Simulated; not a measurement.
# O6Sr4Cu2, r2SCAN: a self-consistent calculation at fixed positions

Program: an electronic-structure code (development build), plane waves with its own PAW datasets. The cell is disordered. It was generated, and needn't be a real material.

## Input

Lengths are in Å, energies in eV and positions fractional. Keys for the starting density, mixing and convergence are left out.

```yaml
crystal:
  lattice:
    - [5.354579, 0.666005, -0.06989]
    - [-1.012192, 6.012309, 0.130129]
    - [0.961704, -0.153665, 5.923365]
  atoms:
    - { symbol: O, position: [0.464298, 0.539139, 0.004155] }
    - { symbol: O, position: [0.711862, 0.32829, 0.461221] }
    - { symbol: Sr, position: [0.965603, 0.316594, 0.070072] }
    - { symbol: Sr, position: [0.910363, 0.642193, 0.655911] }
    - { symbol: Sr, position: [0.527334, 0.113534, 0.792917] }
    - { symbol: Sr, position: [0.16451, 0.824382, 0.163449] }
    - { symbol: Cu, position: [0.377452, 0.35003, 0.325075] }
    - { symbol: Cu, position: [0.644024, 0.693449, 0.263985] }
    - { symbol: O, position: [0.555536, 0.026146, 0.250772] }
    - { symbol: O, position: [0.164007, 0.08998, 0.489475] }
    - { symbol: O, position: [0.281943, 0.415296, 0.673341] }
    - { symbol: O, position: [0.321984, 0.862034, 0.534273] }
kpoints:
  mp_grid: { grid: [4, 3, 3], shift: [0.0, 0.5, 0.0] }
magnetization:
  spin_polarized: false
scf:
  occupations: { method: fermi_dirac }
  lower_state_search: "off"
hamiltonian:
  pseudopotentials: { kind: paw }
  xc: r2scan
basis:
  ecutwfc: 500
```

## Result

- Free energy: -30889.2870 eV per cell, -2574.1073 eV per atom (its zero depends on the PAW datasets)
- Energy extrapolated to zero smearing: -30889.2207 eV per cell
- Valence electrons: 114
- k-points at the start of the run: 19
- Spin: not polarised

Electrons near each atom are the smooth valence density's integral over a sphere (radii in Å: O 0.95, Sr 1.40, Cu 1.40). The spheres may overlap, only waves up to 11 Å⁻¹ are summed, and the values aren't ionic charges.

| Atom | Electrons |
|---|---|
| O 1 | 5.53 |
| O 2 | 5.57 |
| Sr 3 | 8.08 |
| Sr 4 | 8.10 |
| Sr 5 | 8.07 |
| Sr 6 | 8.18 |
| Cu 7 | 18.61 |
| Cu 8 | 18.51 |
| O 9 | 5.53 |
| O 10 | 5.46 |
| O 11 | 5.53 |
| O 12 | 5.52 |

Long-wave Fourier components of the smooth valence density, as its integral over the cell times exp(-iG·r), in electrons:

| h k l | d, Å | Re | Im |
|---|---|---|---|
| 0 1 0 | 6.091 | -14.4 | -3.16 |
| 0 0 1 | 5.939 | -14.6 | -30.6 |
| 1 0 0 | 5.337 | -25.9 | -7.06 |
| 0 1 -1 | 4.306 | -6.04 | -1.43 |
| 1 0 1 | 4.283 | 8.08 | 23.4 |
| 0 1 1 | 4.200 | 4.49 | 10.5 |
| 1 -1 0 | 4.095 | 17.0 | -7.19 |
| 1 1 0 | 3.938 | -9.47 | -0.28 |
| 1 0 -1 | 3.716 | 0.73 | -11.0 |
| 1 -1 1 | 3.588 | -2.26 | -10.4 |
| 1 1 1 | 3.425 | -3.77 | -1.62 |
| 1 -1 -1 | 3.189 | -10.4 | 32.4 |
| 1 1 -1 | 3.156 | 11.7 | -2.80 |
| 0 2 0 | 3.045 | -12.7 | 6.92 |

This state isn't known to be the ground state.
